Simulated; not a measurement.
# Au12Hf4, r2SCAN: a self-consistent calculation at fixed positions

Program: an electronic-structure code (development build), plane waves with its own PAW datasets. The cell is a known structure type with other elements put in, then strained and with its atoms displaced. It was generated, and needn't be a real material.

## Input

Lengths are in Å, energies in eV and positions fractional. Keys for the starting density, mixing and convergence are left out.

```yaml
crystal:
  lattice:
    - [3.034463, 5.152176, 0.033663]
    - [-2.936057, 5.095361, 0.010355]
    - [0.038294, 0.041752, 9.834774]
  atoms:
    - { symbol: Au, position: [0.500065, 0.495686, 0.998023] }
    - { symbol: Au, position: [0.481352, 0.008895, 0.502384] }
    - { symbol: Au, position: [0.010718, 0.481119, 0.998876] }
    - { symbol: Au, position: [0.502563, 0.498745, 0.498913] }
    - { symbol: Au, position: [0.50299, 0.006054, 0.008848] }
    - { symbol: Au, position: [0.979674, 0.50646, 0.50741] }
    - { symbol: Au, position: [0.837716, 0.833256, 0.259938] }
    - { symbol: Au, position: [0.181158, 0.667141, 0.754389] }
    - { symbol: Au, position: [0.327448, 0.839854, 0.241447] }
    - { symbol: Au, position: [0.173033, 0.155217, 0.747927] }
    - { symbol: Au, position: [0.82575, 0.332087, 0.249005] }
    - { symbol: Au, position: [0.659783, 0.172969, 0.741671] }
    - { symbol: Hf, position: [0.318679, 0.344476, 0.248661] }
    - { symbol: Hf, position: [0.664845, 0.674717, 0.742992] }
    - { symbol: Hf, position: [0.00732, 0.970449, 0.997027] }
    - { symbol: Hf, position: [0.994475, 0.007537, 0.502351] }
kpoints:
  mp_grid: { grid: [4, 4, 2], shift: [0.0, 0.0, 0.5] }
magnetization:
  spin_polarized: false
scf:
  occupations: { method: fermi_dirac }
  lower_state_search: "off"
hamiltonian:
  pseudopotentials: { kind: paw }
  xc: r2scan
basis:
  ecutwfc: 500
```

## Result

- Free energy: -220898.7710 eV per cell, -13806.1732 eV per atom (its zero depends on the PAW datasets)
- Energy extrapolated to zero smearing: -220898.5587 eV per cell
- Valence electrons: 332
- k-points at the start of the run: 16
- Spin: not polarised

Electrons near each atom are the smooth valence density's integral over a sphere (radii in Å: Au 1.40, Hf 1.40). The spheres may overlap, only waves up to 11 Å⁻¹ are summed, and the values aren't ionic charges.

| Atom | Electrons |
|---|---|
| Au 1 | 17.93 |
| Au 2 | 17.94 |
| Au 3 | 17.92 |
| Au 4 | 17.93 |
| Au 5 | 17.92 |
| Au 6 | 17.95 |
| Au 7 | 17.92 |
| Au 8 | 17.95 |
| Au 9 | 17.93 |
| Au 10 | 17.94 |
| Au 11 | 17.91 |
| Au 12 | 17.94 |
| Hf 13 | 23.71 |
| Hf 14 | 23.73 |
| Hf 15 | 23.73 |
| Hf 16 | 23.73 |

Long-wave Fourier components of the smooth valence density, as its integral over the cell times exp(-iG·r), in electrons:

| h k l | d, Å | Re | Im |
|---|---|---|---|
| 0 0 1 | 9.834 | -1.62 | 1.17 |
| 1 0 0 | 5.201 | 5.50 | -3.14 |
| 1 1 0 | 5.123 | 7.67 | 0.62 |
| 0 1 0 | 5.116 | 6.66 | 1.05 |
| 0 0 2 | 4.917 | 0.28 | -6.10 |
| 1 0 1 | 4.619 | -9.96 | -8.63 |
| 1 0 -1 | 4.577 | 10.1 | -3.75 |
| 1 1 1 | 4.559 | 12.4 | 6.12 |
| 0 1 -1 | 4.543 | 10.2 | 1.30 |
| 0 1 1 | 4.534 | -11.6 | 3.79 |
| 1 1 -1 | 4.528 | -10.4 | 4.43 |
| 1 0 2 | 3.593 | 17.8 | 5.63 |
| 1 1 2 | 3.562 | 11.9 | 3.96 |
| 1 0 -2 | 3.554 | 17.0 | -2.05 |

This state isn't known to be the ground state.
